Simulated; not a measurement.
# ZnAg2S4Sb, a composed functional: a self-consistent calculation at fixed positions

Program: an electronic-structure code (development build), plane waves with its own PAW datasets. The cell is a known structure type with other elements put in, then strained and with its atoms displaced. It was generated, and needn't be a real material.

## Input

Lengths are in Å, energies in eV and positions fractional. Keys for the starting density, mixing and convergence are left out.

```yaml
crystal:
  lattice:
    - [-3.277647, 3.290876, 4.013583]
    - [3.286992, -3.284649, 4.016127]
    - [3.266963, 3.273966, -4.008501]
  atoms:
    - { symbol: Zn, position: [0.000509, 0.012992, 0.048987] }
    - { symbol: Ag, position: [0.682451, 0.231647, 0.4551] }
    - { symbol: Ag, position: [0.258593, 0.73285, 0.465246] }
    - { symbol: S, position: [0.84563, 0.438593, 0.006825] }
    - { symbol: S, position: [0.558151, 0.577868, 0.436114] }
    - { symbol: S, position: [0.479212, 0.838908, 0.986188] }
    - { symbol: S, position: [0.147084, 0.135809, 0.588308] }
    - { symbol: Sb, position: [0.485093, 0.495513, 0.99425] }
kpoints:
  mp_grid: { grid: [4, 4, 4], shift: [0.5, 0.5, 0.0] }
magnetization:
  spin_polarized: false
scf:
  occupations: { method: fermi_dirac }
  lower_state_search: "off"
hamiltonian:
  pseudopotentials: { kind: paw }
  xc: { exchange: rpbe, correlation: none }
basis:
  ecutwfc: 420
```

## Result

- Free energy: -28314.3481 eV per cell, -3539.2935 eV per atom (its zero depends on the PAW datasets)
- Energy extrapolated to zero smearing: -28314.3201 eV per cell
- Valence electrons: 89
- k-points at the start of the run: 32
- Spin: not polarised

Electrons near each atom are the smooth valence density's integral over a sphere (radii in Å: Zn 1.40, Ag 1.40, S 1.32, Sb 1.40). The spheres may overlap, only waves up to 11 Å⁻¹ are summed, and the values aren't ionic charges.

| Atom | Electrons |
|---|---|
| Zn 1 | 10.80 |
| Ag 2 | 18.09 |
| Ag 3 | 18.28 |
| S 4 | 5.51 |
| S 5 | 5.60 |
| S 6 | 5.65 |
| S 7 | 5.48 |
| Sb 8 | 13.70 |

Long-wave Fourier components of the smooth valence density, as its integral over the cell times exp(-iG·r), in electrons:

| h k l | d, Å | Re | Im |
|---|---|---|---|
| 1 0 0 | 5.086 | -12.5 | -1.38 |
| 0 1 0 | 5.083 | -4.31 | -0.32 |
| 0 1 -1 | 5.079 | -3.84 | 1.82 |
| 1 0 -1 | 5.072 | 1.54 | 4.08 |
| 1 -1 0 | 4.646 | -6.90 | 0.43 |
| 0 0 1 | 4.631 | -8.54 | -9.64 |
| 1 1 -1 | 4.015 | -14.0 | 1.74 |
| 1 -1 1 | 3.282 | 32.6 | 8.04 |
| 1 -1 -1 | 3.277 | 33.6 | -0.93 |
| 0 2 -1 | 3.038 | 41.9 | 10.4 |
| 1 1 0 | 3.038 | 40.4 | -2.22 |
| 2 0 -1 | 3.037 | 39.3 | 14.6 |
| 1 1 -2 | 3.029 | 40.6 | -9.69 |
| 2 -1 0 | 2.760 | 11.0 | -3.24 |

This state isn't known to be the ground state.
